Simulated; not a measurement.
# As2Cd6, PBE0: a self-consistent calculation at fixed positions

Program: an electronic-structure code (development build), plane waves with its own PAW datasets. The cell is a known structure type with other elements put in, then strained and with its atoms displaced. It was generated, and needn't be a real material.

## Input

Lengths are in Å, energies in eV and positions fractional. Keys for the starting density, mixing and convergence are left out.

```yaml
crystal:
  lattice:
    - [-0.040824, 4.237772, -0.086485]
    - [4.353535, -0.040824, 0.011978]
    - [2.131644, 2.276895, -8.810185]
  atoms:
    - { symbol: As, position: [0.079745, 0.093332, 0.75773] }
    - { symbol: As, position: [0.936025, 0.857625, 0.209372] }
    - { symbol: Cd, position: [0.486957, 0.032737, 0.979389] }
    - { symbol: Cd, position: [0.969423, 0.490719, 0.996105] }
    - { symbol: Cd, position: [0.718008, 0.256025, 0.507141] }
    - { symbol: Cd, position: [0.139016, 0.758553, 0.484389] }
    - { symbol: Cd, position: [0.63471, 0.56229, 0.726946] }
    - { symbol: Cd, position: [0.33897, 0.368913, 0.263117] }
kpoints:
  mp_grid: { grid: [3, 3, 1], shift: [0, 0, 0] }
magnetization:
  spin_polarized: false
scf:
  occupations: { method: fermi_dirac, width: 0.1457 }
hamiltonian:
  pseudopotentials: { kind: paw }
  xc: pbe0
basis:
  ecutwfc: 420
```

## Result

The hybrid ran on the mesh above. Its free energy and density were then corrected to a 5×4×2 mesh, by adding the change that a PBE run showed between the two meshes.

- Free energy: -59257.3760 eV per cell, -7407.1720 eV per atom (its zero depends on the PAW datasets)
- Valence electrons: 150
- k-points at the start of the run: 5
- Spin: not polarised

Electrons near each atom are the smooth valence density's integral over a sphere (radii in Å: As 1.40, Cd 1.40). The spheres may overlap, only waves up to 11 Å⁻¹ are summed, and the values aren't ionic charges.

| Atom | Electrons |
|---|---|
| As 1 | 13.94 |
| As 2 | 13.98 |
| Cd 3 | 18.83 |
| Cd 4 | 18.77 |
| Cd 5 | 18.85 |
| Cd 6 | 18.86 |
| Cd 7 | 18.85 |
| Cd 8 | 18.75 |

Long-wave Fourier components of the smooth valence density, as its integral over the cell times exp(-iG·r), in electrons:

| h k l | d, Å | Re | Im |
|---|---|---|---|
| 0 0 1 | 8.767 | -0.11 | 2.20 |
| 0 0 2 | 4.384 | 9.86 | -0.06 |
| 0 1 0 | 4.230 | -8.24 | -7.18 |
| 0 1 1 | 4.220 | 5.39 | -1.58 |
| 1 0 1 | 4.155 | -18.5 | -6.43 |
| 1 0 0 | 4.079 | 9.20 | 2.51 |
| 0 1 -1 | 3.499 | 3.80 | -2.19 |
| 1 0 2 | 3.497 | 16.8 | 4.75 |
| 0 1 2 | 3.483 | 12.0 | 2.77 |
| 1 0 -1 | 3.365 | 13.8 | 3.22 |
| 1 -1 0 | 3.064 | -5.00 | -25.7 |
| 1 1 1 | 3.007 | -5.33 | -1.70 |
| 1 -1 1 | 2.923 | -0.71 | 4.72 |
| 0 0 3 | 2.922 | 0.16 | 2.14 |

This state isn't known to be the ground state.
